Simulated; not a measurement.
# Cd2C6Cs2, r2SCAN: a self-consistent calculation at fixed positions

Program: an electronic-structure code (development build), plane waves with its own PAW datasets. The cell is a known structure type with other elements put in, then strained and with its atoms displaced. It was generated, and needn't be a real material.

## Input

Lengths are in Å, energies in eV and positions fractional. Keys for the starting density, mixing and convergence are left out.

```yaml
crystal:
  lattice:
    - [2.80585, 4.917714, 0.060914]
    - [-2.849536, 4.942937, 0.00974]
    - [0.043981, 0.035059, 4.826744]
  atoms:
    - { symbol: Cd, position: [0.975618, 0.01415, 0.000787] }
    - { symbol: Cd, position: [0.015578, 0.991404, 0.523107] }
    - { symbol: C, position: [0.156049, 0.63432, 0.262789] }
    - { symbol: C, position: [0.398616, 0.817207, 0.751313] }
    - { symbol: C, position: [0.193203, 0.193543, 0.242041] }
    - { symbol: C, position: [0.819025, 0.367601, 0.746081] }
    - { symbol: C, position: [0.614056, 0.1687, 0.257411] }
    - { symbol: C, position: [0.828557, 0.814175, 0.728317] }
    - { symbol: Cs, position: [0.667888, 0.650528, 0.232735] }
    - { symbol: Cs, position: [0.330956, 0.32543, 0.76758] }
kpoints:
  mp_grid: { grid: [4, 4, 4], shift: [0.0, 0.0, 0.0] }
magnetization:
  spin_polarized: false
scf:
  occupations: { method: fermi_dirac, width: 0.0824 }
  lower_state_search: "off"
hamiltonian:
  pseudopotentials: { kind: paw }
  xc: r2scan
basis:
  ecutwfc: 500
```

## Result

- Free energy: -29383.6531 eV per cell, -2938.3653 eV per atom (its zero depends on the PAW datasets)
- Energy extrapolated to zero smearing: -29383.5894 eV per cell
- Valence electrons: 82
- k-points at the start of the run: 36
- Spin: not polarised

Electrons near each atom are the smooth valence density's integral over a sphere (radii in Å: Cd 1.40, C 1.06, Cs 1.40). The spheres may overlap, only waves up to 11 Å⁻¹ are summed, and the values aren't ionic charges.

| Atom | Electrons |
|---|---|
| Cd 1 | 19.62 |
| Cd 2 | 19.72 |
| C 3 | 3.35 |
| C 4 | 3.31 |
| C 5 | 3.32 |
| C 6 | 3.42 |
| C 7 | 3.34 |
| C 8 | 3.43 |
| Cs 9 | 6.87 |
| Cs 10 | 6.88 |

Long-wave Fourier components of the smooth valence density, as its integral over the cell times exp(-iG·r), in electrons:

| h k l | d, Å | Re | Im |
|---|---|---|---|
| 1 1 0 | 4.930 | 27.0 | 0.47 |
| 0 1 0 | 4.924 | 28.5 | -0.95 |
| 1 0 0 | 4.886 | 28.5 | 1.20 |
| 0 0 1 | 4.826 | 0.69 | 2.37 |
| 1 1 1 | 3.474 | -0.52 | 3.12 |
| 1 0 1 | 3.474 | 0.38 | 5.15 |
| 0 1 -1 | 3.462 | -1.07 | -4.95 |
| 0 1 1 | 3.432 | 0.51 | -0.12 |
| 1 1 -1 | 3.424 | -0.02 | -1.32 |
| 1 0 -1 | 3.395 | -1.28 | 1.27 |
| 1 2 0 | 2.853 | 27.4 | 1.00 |
| 2 1 0 | 2.830 | 27.4 | 2.73 |
| 1 -1 0 | 2.827 | 26.6 | 0.55 |
| 2 2 0 | 2.465 | 15.2 | -0.19 |

This state isn't known to be the ground state.
